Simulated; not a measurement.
# N4B2Li6, PBE: a self-consistent calculation at fixed positions

Program: an electronic-structure code (development build), plane waves with its own PAW datasets. The cell is disordered. It was generated, and needn't be a real material.

## Input

Lengths are in Å, energies in eV and positions fractional. Keys for the starting density, mixing and convergence are left out.

```yaml
crystal:
  lattice:
    - [5.774499, -0.652588, -0.806968]
    - [-0.535239, 4.461811, 0.108146]
    - [0.261164, 0.38059, 4.560419]
  atoms:
    - { symbol: "N", position: [0.412743, 0.130695, 0.431711] }
    - { symbol: "N", position: [0.029668, 0.307111, 0.350522] }
    - { symbol: "N", position: [0.398971, 0.439085, 0.197616] }
    - { symbol: "N", position: [0.609541, 0.734275, 0.374502] }
    - { symbol: B, position: [0.844296, 0.047972, 0.117737] }
    - { symbol: B, position: [0.12465, 0.876499, 0.039328] }
    - { symbol: Li, position: [0.270397, 0.676554, 0.485211] }
    - { symbol: Li, position: [0.919627, 0.913062, 0.6135] }
    - { symbol: Li, position: [0.099519, 0.413849, 0.918366] }
    - { symbol: Li, position: [0.489484, 0.062375, 0.959179] }
    - { symbol: Li, position: [0.711259, 0.588445, 0.003826] }
    - { symbol: Li, position: [0.748342, 0.366376, 0.557141] }
kpoints:
  mp_grid: { grid: [3, 4, 4], shift: [0.5, 0.5, 0.0] }
magnetization:
  spin_polarized: false
scf:
  occupations: { method: fermi_dirac }
  lower_state_search: "off"
hamiltonian:
  pseudopotentials: { kind: paw }
  xc: pbe
total_charge: 2
basis:
  ecutwfc: 420
```

## Result

- Free energy: -3077.3689 eV per cell, -256.4474 eV per atom (its zero depends on the PAW datasets)
- Energy extrapolated to zero smearing: -3077.3194 eV per cell
- Valence electrons: 42
- k-points at the start of the run: 24
- Spin: not polarised

Electrons near each atom are the smooth valence density's integral over a sphere (radii in Å: N 1.02, B 1.15, Li 1.40). The spheres may overlap, only waves up to 11 Å⁻¹ are summed, and the values aren't ionic charges.

| Atom | Electrons |
|---|---|
| N 1 | 4.40 |
| N 2 | 4.51 |
| N 3 | 4.50 |
| N 4 | 4.48 |
| B 5 | 2.54 |
| B 6 | 2.17 |
| Li 7 | 3.35 |
| Li 8 | 3.12 |
| Li 9 | 3.22 |
| Li 10 | 2.92 |
| Li 11 | 3.10 |
| Li 12 | 3.12 |

Long-wave Fourier components of the smooth valence density, as its integral over the cell times exp(-iG·r), in electrons:

| h k l | d, Å | Re | Im |
|---|---|---|---|
| 1 0 0 | 5.695 | -2.66 | -0.62 |
| 0 0 1 | 4.550 | -4.07 | -10.2 |
| 0 1 0 | 4.359 | -1.77 | -2.82 |
| 1 -1 0 | 3.910 | 3.05 | 3.09 |
| 1 0 -1 | 3.681 | 3.53 | -3.98 |
| 1 0 1 | 3.441 | -0.49 | 3.54 |
| 0 1 1 | 3.284 | -2.53 | 3.06 |
| 1 -1 -1 | 3.159 | -3.27 | 3.04 |
| 1 1 0 | 3.139 | -2.86 | -1.21 |
| 0 1 -1 | 3.027 | 0.77 | -2.38 |
| 2 0 0 | 2.847 | 3.55 | 1.07 |
| 1 -1 1 | 2.803 | 4.96 | -4.62 |
| 2 -1 0 | 2.674 | -0.30 | 8.51 |
| 1 1 1 | 2.609 | -2.11 | 3.46 |

This state isn't known to be the ground state.
